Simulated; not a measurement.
# Pd4Bi4Se4, r2SCAN: a self-consistent calculation at fixed positions

Program: an electronic-structure code (development build), plane waves with its own PAW datasets. The cell is a known structure type with other elements put in, at an estimated volume. It was generated, and needn't be a real material.

## Input

Lengths are in Å, energies in eV and positions fractional. Keys for the starting density, mixing and convergence are left out.

```yaml
crystal:
  lattice:
    - [6.375141, 0.0, 0.0]
    - [0.0, 6.375141, 0.0]
    - [0.0, 0.0, 6.375141]
  atoms:
    - { symbol: Pd, position: [0.99618, 0.99618, 0.99618] }
    - { symbol: Pd, position: [0.50382, 0.00382, 0.49618] }
    - { symbol: Pd, position: [0.49618, 0.50382, 0.00382] }
    - { symbol: Pd, position: [0.00382, 0.49618, 0.50382] }
    - { symbol: Bi, position: [0.62342, 0.62342, 0.62342] }
    - { symbol: Bi, position: [0.87658, 0.37658, 0.12342] }
    - { symbol: Bi, position: [0.12342, 0.87658, 0.37658] }
    - { symbol: Bi, position: [0.37658, 0.12342, 0.87658] }
    - { symbol: Se, position: [0.38203, 0.38203, 0.38203] }
    - { symbol: Se, position: [0.11797, 0.61797, 0.88203] }
    - { symbol: Se, position: [0.88203, 0.11797, 0.61797] }
    - { symbol: Se, position: [0.61797, 0.88203, 0.11797] }
kpoints:
  mp_grid: { grid: [3, 3, 3], shift: [0.5, 0.5, 0.5] }
magnetization:
  spin_polarized: false
scf:
  occupations: { method: fermi_dirac, width: 0.0375 }
  lower_state_search: "off"
hamiltonian:
  pseudopotentials: { kind: paw }
  xc: r2scan
basis:
  ecutwfc: 500
```

## Result

- Free energy: -99504.1019 eV per cell, -8292.0085 eV per atom (its zero depends on the PAW datasets)
- Energy extrapolated to zero smearing: -99504.0867 eV per cell
- Valence electrons: 196
- k-points at the start of the run: 4
- Spin: not polarised

Electrons near each atom are the smooth valence density's integral over a sphere (radii in Å: Pd 1.40, Bi 1.40, Se 1.40). The spheres may overlap, only waves up to 11 Å⁻¹ are summed, and the values aren't ionic charges.

| Atom | Electrons |
|---|---|
| Pd 1 | 17.47 |
| Pd 2 | 17.47 |
| Pd 3 | 17.47 |
| Pd 4 | 17.47 |
| Bi 5 | 12.88 |
| Bi 6 | 12.88 |
| Bi 7 | 12.88 |
| Bi 8 | 12.88 |
| Se 9 | 15.07 |
| Se 10 | 15.07 |
| Se 11 | 15.07 |
| Se 12 | 15.07 |

Long-wave Fourier components of the smooth valence density, as its integral over the cell times exp(-iG·r), in electrons:

| h k l | d, Å | Re | Im |
|---|---|---|---|
| 0 1 1 | 4.508 | 0.00 | 5.98 |
| 0 1 -1 | 4.508 | 0.00 | 5.98 |
| 1 0 1 | 4.508 | 0.00 | 5.98 |
| 1 0 -1 | 4.508 | 0.00 | -5.98 |
| 1 1 0 | 4.508 | 0.00 | 5.98 |
| 1 -1 0 | 4.508 | 0.00 | 5.98 |
| 1 1 1 | 3.681 | 20.1 | 2.01 |
| 1 1 -1 | 3.681 | 20.1 | -2.01 |
| 1 -1 1 | 3.681 | 20.1 | -2.01 |
| 1 -1 -1 | 3.681 | 20.1 | 2.01 |
| 0 0 2 | 3.188 | 53.5 | 0.00 |
| 0 2 0 | 3.188 | 53.5 | 0.00 |
| 2 0 0 | 3.188 | 53.5 | 0.00 |
| 0 1 2 | 2.851 | 0.00 | -7.78 |

This state isn't known to be the ground state.
